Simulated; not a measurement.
# Pb3Ca, PBE: a self-consistent calculation at fixed positions

Program: an electronic-structure code (development build), plane waves with its own PAW datasets. The cell is a crystal's, with a point defect. It was generated, and needn't be a real material.

## Input

Lengths are in Å, energies in eV and positions fractional. Keys for the starting density, mixing and convergence are left out.

```yaml
crystal:
  lattice:
    - [4.816456, 0.02668, -0.035554]
    - [0.02668, 4.829829, -0.039997]
    - [-0.035554, -0.039997, 4.767901]
  atoms:
    - { symbol: Pb, position: [0.990037, 0.017227, 0.950226] }
    - { symbol: Pb, position: [0.003732, 0.542042, 0.599781] }
    - { symbol: Pb, position: [0.488077, 0.982368, 0.549374] }
    - { symbol: Ca, position: [0.554623, 0.548277, 0.97085] }
kpoints:
  mp_grid: { grid: [4, 4, 4], shift: [0.0, 0.5, 0.0] }
magnetization:
  spin_polarized: false
scf:
  occupations: { method: fermi_dirac, width: 0.0932 }
  lower_state_search: "off"
hamiltonian:
  pseudopotentials: { kind: paw }
  xc: pbe
basis:
  ecutwfc: 420
```

## Result

- Free energy: -37535.7408 eV per cell, -9383.9352 eV per atom (its zero depends on the PAW datasets)
- Energy extrapolated to zero smearing: -37535.7308 eV per cell
- Valence electrons: 52
- k-points at the start of the run: 32
- Spin: not polarised

Electrons near each atom are the smooth valence density's integral over a sphere (radii in Å: Pb 1.40, Ca 1.40). The spheres may overlap, only waves up to 11 Å⁻¹ are summed, and the values aren't ionic charges.

| Atom | Electrons |
|---|---|
| Pb 1 | 12.17 |
| Pb 2 | 12.20 |
| Pb 3 | 12.12 |
| Ca 4 | 8.58 |

Long-wave Fourier components of the smooth valence density, as its integral over the cell times exp(-iG·r), in electrons:

| h k l | d, Å | Re | Im |
|---|---|---|---|
| 0 1 0 | 4.829 | 3.68 | 5.09 |
| 1 0 0 | 4.816 | 3.55 | 2.19 |
| 0 0 1 | 4.767 | -1.20 | 14.1 |
| 1 1 0 | 3.429 | -3.14 | -3.31 |
| 0 1 -1 | 3.421 | 2.56 | -0.94 |
| 1 0 -1 | 3.413 | 3.83 | -0.55 |
| 1 -1 0 | 3.392 | -2.20 | -0.52 |
| 0 1 1 | 3.365 | -0.78 | -2.47 |
| 1 0 1 | 3.363 | 3.25 | 7.12 |
| 1 1 -1 | 2.813 | 22.7 | -0.72 |
| 1 -1 1 | 2.765 | 23.9 | -0.96 |
| 1 -1 -1 | 2.762 | 22.8 | 4.91 |
| 1 1 1 | 2.755 | 22.1 | -6.75 |
| 0 2 0 | 2.415 | 19.8 | -5.48 |

This state isn't known to be the ground state.
